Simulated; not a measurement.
# LiBiTe6, HSE06: a self-consistent calculation at fixed positions

Program: an electronic-structure code (development build), plane waves with its own PAW datasets. The cell is a known structure type with other elements put in, at an estimated volume. It was generated, and needn't be a real material.

## Input

Lengths are in Å, energies in eV and positions fractional. Keys for the starting density, mixing and convergence are left out.

```yaml
crystal:
  lattice:
    - [6.823416, 0.0, 0.0]
    - [-3.411708, 5.909255, 0.0]
    - [0.0, -3.939499, 6.14164]
  atoms:
    - { symbol: Li, position: [0.5, 0.0, 0.5] }
    - { symbol: Bi, position: [0.0, 0.0, 0.0] }
    - { symbol: Te, position: [0.399, 0.214, 0.24] }
    - { symbol: Te, position: [0.026, 0.425, 0.24] }
    - { symbol: Te, position: [0.815, 0.841, 0.24] }
    - { symbol: Te, position: [0.601, 0.786, 0.76] }
    - { symbol: Te, position: [0.974, 0.575, 0.76] }
    - { symbol: Te, position: [0.185, 0.159, 0.76] }
kpoints:
  mp_grid: { grid: [2, 2, 2], shift: [0, 0, 0] }
magnetization:
  spin_polarized: false
scf:
  occupations: { method: fermi_dirac }
hamiltonian:
  pseudopotentials: { kind: paw }
  xc: hse06
basis:
  ecutwfc: 420
```

## Result

The hybrid ran on the mesh above. Its free energy and density were then corrected to a 3×4×3 mesh, by adding the change that a PBE run showed between the two meshes.

- Free energy: -54501.1016 eV per cell, -6812.6377 eV per atom (its zero depends on the PAW datasets)
- Valence electrons: 114
- k-points at the start of the run: 4
- Spin: not polarised

Electrons near each atom are the smooth valence density's integral over a sphere (radii in Å: Li 1.40, Bi 1.40, Te 1.40). The spheres may overlap, only waves up to 11 Å⁻¹ are summed, and the values aren't ionic charges.

| Atom | Electrons |
|---|---|
| Li 1 | 2.37 |
| Bi 2 | 13.78 |
| Te 3 | 14.14 |
| Te 4 | 14.14 |
| Te 5 | 14.15 |
| Te 6 | 14.14 |
| Te 7 | 14.14 |
| Te 8 | 14.15 |

Long-wave Fourier components of the smooth valence density, as its integral over the cell times exp(-iG·r), in electrons:

| h k l | d, Å | Re | Im |
|---|---|---|---|
| 0 0 1 | 6.142 | 15.2 | 0.00 |
| 0 1 -1 | 5.627 | 25.2 | 0.00 |
| 1 0 0 | 5.627 | 25.2 | 0.00 |
| 1 -1 0 | 5.627 | 25.2 | 0.00 |
| 0 1 0 | 4.974 | 10.4 | 0.00 |
| 1 0 -1 | 4.974 | 10.4 | 0.00 |
| 1 -1 1 | 4.974 | 10.5 | 0.00 |
| 1 0 1 | 3.633 | 15.6 | 0.00 |
| 1 -1 -1 | 3.633 | 15.6 | 0.00 |
| 0 1 -2 | 3.633 | 15.6 | 0.00 |
| 2 -1 0 | 3.412 | -16.6 | 0.00 |
| 1 1 -1 | 3.412 | -16.6 | 0.00 |
| 1 -2 1 | 3.412 | -16.6 | 0.00 |
| 1 0 -2 | 3.127 | -5.23 | 0.00 |

This state isn't known to be the ground state.
